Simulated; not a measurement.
# LiCoO2, r2SCAN: a self-consistent calculation at fixed positions

Program: an electronic-structure code (development build), plane waves with its own PAW datasets. The cell is strained, with displaced atoms. It was generated, and needn't be a real material.

## Input

Lengths are in Å, energies in eV and positions fractional. Keys for the starting density, mixing and convergence are left out.

```yaml
crystal:
  lattice:
    - [1.413125, 2.461686, 0.012819]
    - [-1.392221, 2.449617, 0.047065]
    - [-0.063939, -1.579584, 4.480926]
  atoms:
    - { symbol: Li, position: [0.506417, 0.485073, 0.485966] }
    - { symbol: Co, position: [0.999912, 0.00333, 0.996554] }
    - { symbol: O, position: [0.245279, 0.238401, 0.760511] }
    - { symbol: O, position: [0.75579, 0.720592, 0.234657] }
kpoints:
  mp_grid: { grid: [7, 7, 4], shift: [0.0, 0.0, 0.0] }
magnetization:
  spin_polarized: false
scf:
  occupations: { method: fermi_dirac }
  lower_state_search: "off"
hamiltonian:
  pseudopotentials: { kind: paw }
  xc: r2scan
basis:
  ecutwfc: 500
```

## Result

- Free energy: -6475.4587 eV per cell, -1618.8647 eV per atom (its zero depends on the PAW datasets)
- Energy extrapolated to zero smearing: -6475.4586 eV per cell
- Valence electrons: 32
- k-points at the start of the run: 99
- Spin: not polarised

Electrons near each atom are the smooth valence density's integral over a sphere (radii in Å: Li 1.40, Co 1.39, O 0.95). The spheres may overlap, only waves up to 11 Å⁻¹ are summed, and the values aren't ionic charges.

| Atom | Electrons |
|---|---|
| Li 1 | 3.95 |
| Co 2 | 17.68 |
| O 3 | 5.77 |
| O 4 | 5.77 |

Long-wave Fourier components of the smooth valence density, as its integral over the cell times exp(-iG·r), in electrons:

| h k l | d, Å | Re | Im |
|---|---|---|---|
| 0 0 1 | 4.499 | 13.0 | 0.12 |
| 1 1 -1 | 2.405 | 8.90 | -0.44 |
| 0 1 0 | 2.402 | 8.91 | -0.43 |
| 1 0 0 | 2.402 | 9.59 | 0.08 |
| 1 1 0 | 2.326 | 5.15 | -1.06 |
| 1 0 -1 | 2.305 | 5.12 | -0.31 |
| 0 1 -1 | 2.259 | 5.12 | -1.26 |
| 0 0 2 | 2.249 | 5.17 | 0.53 |
| 0 1 1 | 2.002 | 17.0 | 1.14 |
| 1 0 1 | 1.971 | 16.8 | 0.35 |
| 1 1 -2 | 1.962 | 16.7 | -0.23 |
| 1 1 1 | 1.839 | 6.97 | -0.27 |
| 1 0 -2 | 1.821 | 6.42 | -0.04 |
| 0 1 -2 | 1.774 | 6.67 | -0.49 |

This state isn't known to be the ground state.
